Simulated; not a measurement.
# N4Fe4, r2SCAN: a self-consistent calculation at fixed positions

Program: an electronic-structure code (development build), plane waves with its own PAW datasets. The cell is a known structure type with other elements put in, at an estimated volume. It was generated, and needn't be a real material.

## Input

Lengths are in Å, energies in eV and positions fractional. Keys for the starting density, mixing and convergence are left out.

```yaml
crystal:
  lattice:
    - [0.0, 3.171465, 0.0]
    - [3.171465, 0.0, 0.0]
    - [1.585732, 1.585732, -8.435357]
  atoms:
    - { symbol: "N", position: [0.335, 0.335, 0.33] }
    - { symbol: "N", position: [0.085, 0.585, 0.83] }
    - { symbol: "N", position: [0.415, 0.915, 0.17] }
    - { symbol: "N", position: [0.665, 0.665, 0.67] }
    - { symbol: Fe, position: [0.199, 0.199, 0.602] }
    - { symbol: Fe, position: [0.949, 0.449, 0.102] }
    - { symbol: Fe, position: [0.551, 0.051, 0.898] }
    - { symbol: Fe, position: [0.801, 0.801, 0.398] }
kpoints:
  mp_grid: { grid: [6, 6, 2], shift: [0.0, 0.0, 0.5] }
magnetization:
  spin_polarized: false
scf:
  occupations: { method: fermi_dirac }
  lower_state_search: "off"
hamiltonian:
  pseudopotentials: { kind: paw }
  xc: r2scan
basis:
  ecutwfc: 500
```

## Result

- Free energy: -19466.9294 eV per cell, -2433.3662 eV per atom (its zero depends on the PAW datasets)
- Energy extrapolated to zero smearing: -19466.6863 eV per cell
- Valence electrons: 84
- k-points at the start of the run: 21
- Spin: not polarised

Electrons near each atom are the smooth valence density's integral over a sphere (radii in Å: N 1.02, Fe 1.40). The spheres may overlap, only waves up to 11 Å⁻¹ are summed, and the values aren't ionic charges.

| Atom | Electrons |
|---|---|
| N 1 | 4.54 |
| N 2 | 4.54 |
| N 3 | 4.54 |
| N 4 | 4.54 |
| Fe 5 | 15.37 |
| Fe 6 | 15.37 |
| Fe 7 | 15.37 |
| Fe 8 | 15.37 |

Long-wave Fourier components of the smooth valence density, as the integral over the cell of the density times exp(-iG·r), in electrons:

| h k l | d, Å | Re | Im |
|---|---|---|---|
| 0 0 2 | 4.218 | 6.56 | 0.00 |
| 0 1 0 | 3.117 | 3.87 | -3.87 |
| 0 1 1 | 3.117 | 3.87 | 3.87 |
| 1 0 0 | 3.117 | 3.87 | 3.87 |
| 1 0 1 | 3.117 | 3.87 | -3.87 |
| 0 1 2 | 2.762 | -11.6 | 11.6 |
| 0 1 -1 | 2.762 | -11.6 | -11.6 |
| 1 0 2 | 2.762 | -11.6 | -11.6 |
| 1 0 -1 | 2.762 | -11.6 | 11.6 |
| 0 1 3 | 2.311 | 16.8 | 16.8 |
| 0 1 -2 | 2.311 | 16.8 | -16.8 |
| 1 0 3 | 2.311 | 16.8 | -16.8 |
| 1 0 -2 | 2.311 | 16.8 | 16.8 |
| 1 1 0 | 2.167 | -33.4 | 0.00 |

This state isn't known to be the ground state. Spin polarisation was switched off, and a magnetic state may lie much lower.
